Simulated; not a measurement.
# Pt2EuB2, PBE: a self-consistent calculation at fixed positions

Program: an electronic-structure code (development build), plane waves with its own PAW datasets. The cell is a known structure type with other elements put in, then strained and with its atoms displaced. It was generated, and needn't be a real material.

## Input

Lengths are in Å, energies in eV and positions fractional. Keys for the starting density, mixing and convergence are left out.

```yaml
crystal:
  lattice:
    - [0.075493, 3.719865, -0.065674]
    - [3.763543, 0.075493, 0.016597]
    - [1.89735, 1.985402, -4.909506]
  atoms:
    - { symbol: Pt, position: [0.738415, 0.217376, 0.501275] }
    - { symbol: Pt, position: [0.226938, 0.751377, 0.505331] }
    - { symbol: Eu, position: [0.996708, 0.000169, 0.997069] }
    - { symbol: B, position: [0.422865, 0.365901, 0.238187] }
    - { symbol: B, position: [0.65504, 0.615576, 0.770322] }
kpoints:
  mp_grid: { grid: [5, 5, 4], shift: [0.0, 0.0, 0.0] }
magnetization:
  spin_polarized: false
scf:
  occupations: { method: fermi_dirac }
  lower_state_search: "off"
hamiltonian:
  pseudopotentials: { kind: paw }
  xc: pbe
basis:
  ecutwfc: 420
```

## Result

- Free energy: -34119.6407 eV per cell, -6823.9281 eV per atom (its zero depends on the PAW datasets)
- Energy extrapolated to zero smearing: -34119.2432 eV per cell
- Valence electrons: 59
- k-points at the start of the run: 51
- Spin: not polarised

Electrons near each atom are the smooth valence density's integral over a sphere (radii in Å: Pt 1.40, Eu 1.40, B 1.15). The spheres may overlap, only waves up to 11 Å⁻¹ are summed, and the values aren't ionic charges.

| Atom | Electrons |
|---|---|
| Pt 1 | 17.45 |
| Pt 2 | 17.48 |
| Eu 3 | 14.90 |
| B 4 | 2.81 |
| B 5 | 2.87 |

Long-wave Fourier components of the smooth valence density, as its integral over the cell times exp(-iG·r), in electrons:

| h k l | d, Å | Re | Im |
|---|---|---|---|
| 0 0 1 | 4.883 | -15.6 | 0.84 |
| 0 1 0 | 3.522 | 11.2 | 0.10 |
| 1 0 1 | 3.515 | 8.01 | 1.07 |
| 0 1 1 | 3.498 | 5.41 | -0.13 |
| 1 0 0 | 3.432 | 9.30 | 0.94 |
| 1 1 1 | 2.699 | -8.24 | -3.80 |
| 1 -1 0 | 2.591 | -8.18 | -0.68 |
| 1 0 2 | 2.493 | 9.12 | 0.16 |
| 0 1 -1 | 2.474 | 7.35 | -0.25 |
| 0 1 2 | 2.449 | 11.0 | 0.41 |
| 0 0 2 | 2.441 | 23.0 | -0.35 |
| 1 0 -1 | 2.406 | 7.68 | -0.30 |
| 1 1 2 | 2.381 | 24.1 | 3.13 |
| 1 1 0 | 2.343 | 23.3 | 3.50 |

This state isn't known to be the ground state.
